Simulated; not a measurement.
# MgGa7P8, PBE: a self-consistent calculation at fixed positions

Program: an electronic-structure code (development build), plane waves with its own PAW datasets. The cell is a crystal's, with a point defect. It was generated, and needn't be a real material.

## Input

Lengths are in Å, energies in eV and positions fractional. Keys for the starting density, mixing and convergence are left out.

```yaml
crystal:
  lattice:
    - [0.0, 5.43650195, 5.43650195]
    - [5.43650195, 0.0, 5.43650195]
    - [5.43650195, 5.43650195, 0.0]
  atoms:
    - { symbol: Mg, position: [0.0, 0.0, 0.0] }
    - { symbol: Ga, position: [0.0, 0.0, 0.5] }
    - { symbol: Ga, position: [0.0, 0.5, 0.0] }
    - { symbol: Ga, position: [0.0, 0.5, 0.5] }
    - { symbol: Ga, position: [0.5, 0.0, 0.0] }
    - { symbol: Ga, position: [0.5, 0.0, 0.5] }
    - { symbol: Ga, position: [0.5, 0.5, 0.0] }
    - { symbol: Ga, position: [0.5, 0.5, 0.5] }
    - { symbol: P, position: [0.126099541, 0.126099541, 0.126099541], spin: 0.25 }
    - { symbol: P, position: [0.126099541, 0.126099541, 0.621701376], spin: 0.25 }
    - { symbol: P, position: [0.126099541, 0.621701376, 0.126099541], spin: 0.25 }
    - { symbol: P, position: [0.125, 0.625, 0.625] }
    - { symbol: P, position: [0.621701376, 0.126099541, 0.126099541], spin: 0.25 }
    - { symbol: P, position: [0.625, 0.125, 0.625] }
    - { symbol: P, position: [0.625, 0.625, 0.125] }
    - { symbol: P, position: [0.625, 0.625, 0.625] }
kpoints:
  mp_grid: { grid: [3, 3, 3], shift: [0.0, 0.0, 0.0] }
magnetization:
  spin_polarized: true
scf:
  occupations: { method: fermi_dirac, width: 0.0163 }
hamiltonian:
  pseudopotentials: { kind: paw }
  xc: pbe
basis:
  ecutwfc: 420
```

## Result

- Free energy: -34455.9206 eV per cell, -2153.4950 eV per atom (its zero depends on the PAW datasets)
- Energy extrapolated to zero smearing: -34455.9161 eV per cell
- Valence electrons: 141
- k-points at the start of the run: 4
- Spin: collinear
- Total spin moment of the cell: about 0.3 μB

Electrons near each atom are the smooth valence density's integral over a sphere (radii in Å: Mg 1.40, Ga 1.40, P 1.39). The spheres may overlap, only waves up to 11 Å⁻¹ are summed, and the values aren't ionic charges. The spin moments are the program's own, from other spheres that don't overlap.

| Atom | Electrons | Spin moment, μB |
|---|---|---|
| Mg 1 | 9.43 | 0.01 |
| Ga 2 | 12.31 | 0.00 |
| Ga 3 | 12.31 | 0.00 |
| Ga 4 | 12.31 | 0.00 |
| Ga 5 | 12.31 | 0.00 |
| Ga 6 | 12.31 | 0.00 |
| Ga 7 | 12.31 | 0.00 |
| Ga 8 | 12.28 | 0.00 |
| P 9 | 4.67 | 0.03 |
| P 10 | 4.67 | 0.03 |
| P 11 | 4.67 | 0.03 |
| P 12 | 4.68 | 0.01 |
| P 13 | 4.67 | 0.03 |
| P 14 | 4.68 | 0.01 |
| P 15 | 4.68 | 0.01 |
| P 16 | 4.68 | 0.01 |

Long-wave Fourier components of the smooth valence density, as its integral over the cell times exp(-iG·r), in electrons:

| h k l | d, Å | Re | Im |
|---|---|---|---|
| 0 0 1 | 6.277 | -2.77 | -0.19 |
| 0 1 0 | 6.277 | -2.77 | -0.19 |
| 1 0 0 | 6.277 | -2.77 | -0.19 |
| 1 1 1 | 6.277 | -2.77 | 0.19 |
| 0 1 1 | 5.436 | -2.84 | 0.00 |
| 1 0 1 | 5.436 | -2.84 | 0.00 |
| 1 1 0 | 5.436 | -2.84 | 0.00 |
| 0 1 -1 | 3.844 | -2.24 | 0.00 |
| 1 0 -1 | 3.844 | -2.24 | 0.00 |
| 1 1 2 | 3.844 | -2.24 | 0.00 |
| 1 2 1 | 3.844 | -2.24 | 0.00 |
| 1 -1 0 | 3.844 | -2.24 | 0.00 |
| 2 1 1 | 3.844 | -2.24 | 0.00 |
| 0 1 2 | 3.278 | -2.11 | 0.03 |

This state isn't known to be the ground state.
